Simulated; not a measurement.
# SrPdSn3, PBE: a self-consistent calculation at fixed positions

Program: an electronic-structure code (development build), plane waves with its own PAW datasets. The cell is strained, with displaced atoms. It was generated, and needn't be a real material.

## Input

Lengths are in Å, energies in eV and positions fractional. Keys for the starting density, mixing and convergence are left out.

```yaml
crystal:
  lattice:
    - [-0.031374, 4.699801, -0.059382]
    - [4.865718, -0.031374, -0.005372]
    - [2.423469, 2.403823, -5.706501]
  atoms:
    - { symbol: Sr, position: [0.993164, 0.018097, 0.005895] }
    - { symbol: Pd, position: [0.589419, 0.640823, 0.687799] }
    - { symbol: Sn, position: [0.672062, 0.186783, 0.521449] }
    - { symbol: Sn, position: [0.239721, 0.75463, 0.511499] }
    - { symbol: Sn, position: [0.398175, 0.408979, 0.150839] }
kpoints:
  mp_grid: { grid: [4, 4, 3], shift: [0.0, 0.5, 0.5] }
magnetization:
  spin_polarized: false
scf:
  occupations: { method: fermi_dirac }
  lower_state_search: "off"
hamiltonian:
  pseudopotentials: { kind: paw }
  xc: pbe
basis:
  ecutwfc: 420
```

## Result

- Free energy: -28591.3824 eV per cell, -5718.2765 eV per atom (its zero depends on the PAW datasets)
- Energy extrapolated to zero smearing: -28591.3543 eV per cell
- Valence electrons: 70
- k-points at the start of the run: 24
- Spin: not polarised

Electrons near each atom are the smooth valence density's integral over a sphere (radii in Å: Sr 1.40, Pd 1.40, Sn 1.40). The spheres may overlap, only waves up to 11 Å⁻¹ are summed, and the values aren't ionic charges.

| Atom | Electrons |
|---|---|
| Sr 1 | 8.03 |
| Pd 2 | 17.65 |
| Sn 3 | 12.37 |
| Sn 4 | 12.44 |
| Sn 5 | 12.29 |

Long-wave Fourier components of the smooth valence density, as its integral over the cell times exp(-iG·r), in electrons:

| h k l | d, Å | Re | Im |
|---|---|---|---|
| 0 0 1 | 5.673 | -14.9 | 7.21 |
| 0 1 1 | 4.476 | -14.2 | -10.3 |
| 0 1 0 | 4.468 | -7.28 | 5.66 |
| 1 0 1 | 4.380 | -2.28 | -10.5 |
| 1 0 0 | 4.303 | -18.4 | 0.52 |
| 1 -1 0 | 3.402 | 8.29 | 3.82 |
| 1 1 1 | 3.358 | 9.28 | 2.21 |
| 0 1 2 | 2.990 | 16.5 | 5.77 |
| 1 0 2 | 2.983 | 11.0 | 9.99 |
| 0 1 -1 | 2.982 | 11.5 | -6.20 |
| 1 -1 1 | 2.939 | 17.9 | 2.86 |
| 1 1 2 | 2.914 | 15.9 | 5.09 |
| 1 0 -1 | 2.911 | 17.3 | 0.44 |
| 1 -1 -1 | 2.897 | 23.2 | -0.68 |

This state isn't known to be the ground state.
